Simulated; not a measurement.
# RbHgF3, PBE: a self-consistent calculation at fixed positions

Program: an electronic-structure code (development build), plane waves with its own PAW datasets. The cell matches entry 1527534 of the Crystallography Open Database, at 1.035 times its volume per atom.

## Input

Lengths are in Å, energies in eV and positions fractional. Keys for the starting density, mixing and convergence are left out.

```yaml
crystal:
  lattice:
    - [4.521638, 0.0, 0.0]
    - [0.0, 4.521638, 0.0]
    - [0.0, 0.0, 4.521638]
  atoms:
    - { symbol: Rb, position: [0.0, 0.0, 0.0] }
    - { symbol: Hg, position: [0.5, 0.5, 0.5] }
    - { symbol: F, position: [0.0, 0.5, 0.5] }
    - { symbol: F, position: [0.5, 0.0, 0.5] }
    - { symbol: F, position: [0.5, 0.5, 0.0] }
kpoints:
  mp_grid: { grid: [4, 4, 4], shift: [0.5, 0.5, 0.5] }
magnetization:
  spin_polarized: false
scf:
  occupations: { method: fermi_dirac, width: 0.0442 }
  lower_state_search: "off"
hamiltonian:
  pseudopotentials: { kind: paw }
  xc: pbe
basis:
  ecutwfc: 420
```

## Result

- Free energy: -19507.3035 eV per cell, -3901.4607 eV per atom (its zero depends on the PAW datasets)
- Energy extrapolated to zero smearing: -19507.3035 eV per cell
- Valence electrons: 50
- k-points at the start of the run: 4
- Spin: not polarised

Electrons near each atom are the smooth valence density's integral over a sphere (radii in Å: Rb 1.40, Hg 1.40, F 0.96). The spheres may overlap, only waves up to 11 Å⁻¹ are summed, and the values aren't ionic charges.

| Atom | Electrons |
|---|---|
| Rb 1 | 7.44 |
| Hg 2 | 18.46 |
| F 3 | 6.67 |
| F 4 | 6.67 |
| F 5 | 6.67 |

Long-wave Fourier components of the smooth valence density, as its integral over the cell times exp(-iG·r), in electrons:

| h k l | d, Å | Re | Im |
|---|---|---|---|
| 0 0 1 | 4.522 | -16.1 | 0.00 |
| 0 1 0 | 4.522 | -16.1 | 0.00 |
| 1 0 0 | 4.522 | -16.1 | 0.00 |
| 0 1 1 | 3.197 | 11.9 | 0.00 |
| 0 1 -1 | 3.197 | 11.9 | 0.00 |
| 1 0 1 | 3.197 | 11.9 | 0.00 |
| 1 0 -1 | 3.197 | 11.9 | 0.00 |
| 1 1 0 | 3.197 | 11.9 | 0.00 |
| 1 -1 0 | 3.197 | 11.9 | 0.00 |
| 1 1 1 | 2.611 | 7.52 | 0.00 |
| 1 1 -1 | 2.611 | 7.52 | 0.00 |
| 1 -1 1 | 2.611 | 7.52 | 0.00 |
| 1 -1 -1 | 2.611 | 7.52 | 0.00 |
| 0 0 2 | 2.261 | 25.5 | 0.00 |

This state isn't known to be the ground state.
